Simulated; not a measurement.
# Mo8N4, r2SCAN: a self-consistent calculation at fixed positions

Program: an electronic-structure code (development build), plane waves with its own PAW datasets. The cell is a slab in vacuum. It was generated, and needn't be a real material.

## Input

Lengths are in Å, energies in eV and positions fractional. Keys for the starting density, mixing and convergence are left out.

```yaml
crystal:
  lattice:
    - [4.25798, 0.0, 0.0]
    - [0.00933, -4.253862, 0.0]
    - [0.0, 0.0, 23.19902858]
  atoms:
    - { symbol: Mo, position: [0.689566, 0.341631, 0.46235541] }
    - { symbol: Mo, position: [0.181416, 0.872201, 0.63180096] }
    - { symbol: Mo, position: [0.613084, 0.927567, 0.36639465] }
    - { symbol: Mo, position: [0.116153, 0.373702, 0.54104601] }
    - { symbol: Mo, position: [0.119996, 0.388876, 0.37308297] }
    - { symbol: Mo, position: [0.598245, 0.825608, 0.55130287] }
    - { symbol: Mo, position: [0.088588, 0.875202, 0.46055927] }
    - { symbol: Mo, position: [0.627883, 0.377907, 0.63360535] }
    - { symbol: "N", position: [0.116102, 0.848289, 0.38506478] }
    - { symbol: "N", position: [0.658152, 0.345279, 0.54183008] }
    - { symbol: "N", position: [0.636193, 0.887825, 0.45534315] }
    - { symbol: "N", position: [0.161544, 0.330383, 0.62900513] }
kpoints:
  mp_grid: { grid: [4, 4, 1], shift: [0.5, 0.0, 0.0] }
magnetization:
  spin_polarized: false
scf:
  occupations: { method: fermi_dirac, width: 0.0625 }
  lower_state_search: "off"
hamiltonian:
  pseudopotentials: { kind: paw }
  xc: r2scan
efield:
  axis: 3
  dipole_correction: true
basis:
  ecutwfc: 500
```

## Result

- Free energy: -41274.4293 eV per cell, -3439.5358 eV per atom (its zero depends on the PAW datasets)
- Energy extrapolated to zero smearing: -41274.3636 eV per cell
- Valence electrons: 132
- k-points at the start of the run: 8
- Spin: not polarised

Electrons near each atom are the smooth valence density's integral over a sphere (radii in Å: Mo 1.40, N 1.02). The spheres may overlap, only waves up to 11 Å⁻¹ are summed, and the values aren't ionic charges.

| Atom | Electrons |
|---|---|
| Mo 1 | 13.45 |
| Mo 2 | 12.76 |
| Mo 3 | 12.63 |
| Mo 4 | 13.16 |
| Mo 5 | 12.68 |
| Mo 6 | 12.94 |
| Mo 7 | 13.62 |
| Mo 8 | 12.78 |
| N 9 | 5.33 |
| N 10 | 5.37 |
| N 11 | 5.25 |
| N 12 | 5.13 |

Long-wave Fourier components of the smooth valence density, as its integral over the cell times exp(-iG·r), in electrons:

| h k l | d, Å | Re | Im |
|---|---|---|---|
| 0 0 1 | 23.199 | -108 | 1.80 |
| 0 0 2 | 11.600 | 50.3 | -2.03 |
| 0 0 3 | 7.733 | 4.37 | 0.58 |
| 0 0 4 | 5.800 | -28.3 | 1.13 |
| 0 0 5 | 4.640 | 18.2 | -1.57 |
| 1 0 0 | 4.258 | 1.45 | 1.15 |
| 0 1 0 | 4.254 | 1.41 | -2.33 |
| 1 0 1 | 4.188 | 1.27 | -6.89 |
| 1 0 -1 | 4.188 | -4.31 | 1.05 |
| 0 1 1 | 4.184 | 2.54 | -4.68 |
| 0 1 -1 | 4.184 | -4.13 | 8.23 |
| 1 0 2 | 3.997 | -2.31 | 13.6 |
| 1 0 -2 | 3.997 | 5.19 | 0.42 |
| 0 1 2 | 3.994 | -5.45 | 9.13 |

This state isn't known to be the ground state.
